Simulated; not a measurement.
# Li4Cr2Br8, a composed functional: a self-consistent calculation at fixed positions

Program: an electronic-structure code (development build), plane waves with its own PAW datasets. The cell is a known structure type with other elements put in, at an estimated volume. It was generated, and needn't be a real material.

## Input

Lengths are in Å, energies in eV and positions fractional. Keys for the starting density, mixing and convergence are left out.

```yaml
crystal:
  lattice:
    - [-7.754076, 0.0, 0.0]
    - [3.548068, -3.925337, 5.296431]
    - [-3.548068, 3.925337, 5.296431]
  atoms:
    - { symbol: Li, position: [0.75, 0.812, 0.812] }
    - { symbol: Li, position: [0.25, 0.188, 0.188] }
    - { symbol: Li, position: [0.0, 0.5, 0.5] }
    - { symbol: Li, position: [0.5, 0.5, 0.5] }
    - { symbol: Cr, position: [0.5, 0.0, 0.5] }
    - { symbol: Cr, position: [0.0, 0.5, 0.0] }
    - { symbol: Br, position: [0.9982, 0.2613, 0.7533] }
    - { symbol: Br, position: [0.5018, 0.7533, 0.2613] }
    - { symbol: Br, position: [0.0018, 0.7387, 0.2467] }
    - { symbol: Br, position: [0.4982, 0.2467, 0.7387] }
    - { symbol: Br, position: [0.0023, 0.266, 0.25] }
    - { symbol: Br, position: [0.4977, 0.25, 0.266] }
    - { symbol: Br, position: [0.9977, 0.734, 0.75] }
    - { symbol: Br, position: [0.5023, 0.75, 0.734] }
kpoints:
  mp_grid: { grid: [3, 3, 3], shift: [0.0, 0.5, 0.5] }
magnetization:
  spin_polarized: false
scf:
  occupations: { method: fermi_dirac }
  lower_state_search: "off"
hamiltonian:
  pseudopotentials: { kind: paw }
  xc:
    exchange: { pbe: { weight: 1.0, kappa: 1.257, mu: 0.2716 } }
    correlation: pbe
basis:
  ecutwfc: 420
```

## Result

- Free energy: -30170.3231 eV per cell, -2155.0231 eV per atom (its zero depends on the PAW datasets)
- Energy extrapolated to zero smearing: -30169.9917 eV per cell
- Valence electrons: 96
- k-points at the start of the run: 10
- Spin: not polarised

Electrons near each atom are the smooth valence density's integral over a sphere (radii in Å: Li 1.40, Cr 1.40, Br 1.40). The spheres may overlap, only waves up to 11 Å⁻¹ are summed, and the values aren't ionic charges.

| Atom | Electrons |
|---|---|
| Li 1 | 3.31 |
| Li 2 | 3.31 |
| Li 3 | 2.70 |
| Li 4 | 2.70 |
| Cr 5 | 12.96 |
| Cr 6 | 12.96 |
| Br 7 | 6.15 |
| Br 8 | 6.15 |
| Br 9 | 6.15 |
| Br 10 | 6.15 |
| Br 11 | 6.22 |
| Br 12 | 6.22 |
| Br 13 | 6.22 |
| Br 14 | 6.22 |

Long-wave Fourier components of the smooth valence density, as its integral over the cell times exp(-iG·r), in electrons:

| h k l | d, Å | Re | Im |
|---|---|---|---|
| 0 0 1 | 6.307 | -4.82 | 0.00 |
| 0 1 0 | 6.307 | -4.82 | 0.00 |
| 1 0 1 | 6.243 | 22.2 | 0.00 |
| 1 -1 0 | 6.243 | -22.2 | 0.00 |
| 0 1 1 | 5.296 | -22.1 | 0.00 |
| 0 1 -1 | 3.925 | -13.3 | 0.00 |
| 1 1 1 | 3.896 | -2.82 | 0.00 |
| 1 -1 -1 | 3.896 | 2.82 | 0.00 |
| 2 -1 1 | 3.864 | -21.2 | 0.00 |
| 1 0 2 | 3.743 | -3.08 | 0.00 |
| 1 -2 0 | 3.743 | 3.08 | 0.00 |
| 1 0 -1 | 3.429 | 25.6 | 0.00 |
| 1 1 0 | 3.429 | -25.6 | 0.00 |
| 2 0 1 | 3.398 | -6.70 | 0.00 |

This state isn't known to be the ground state.
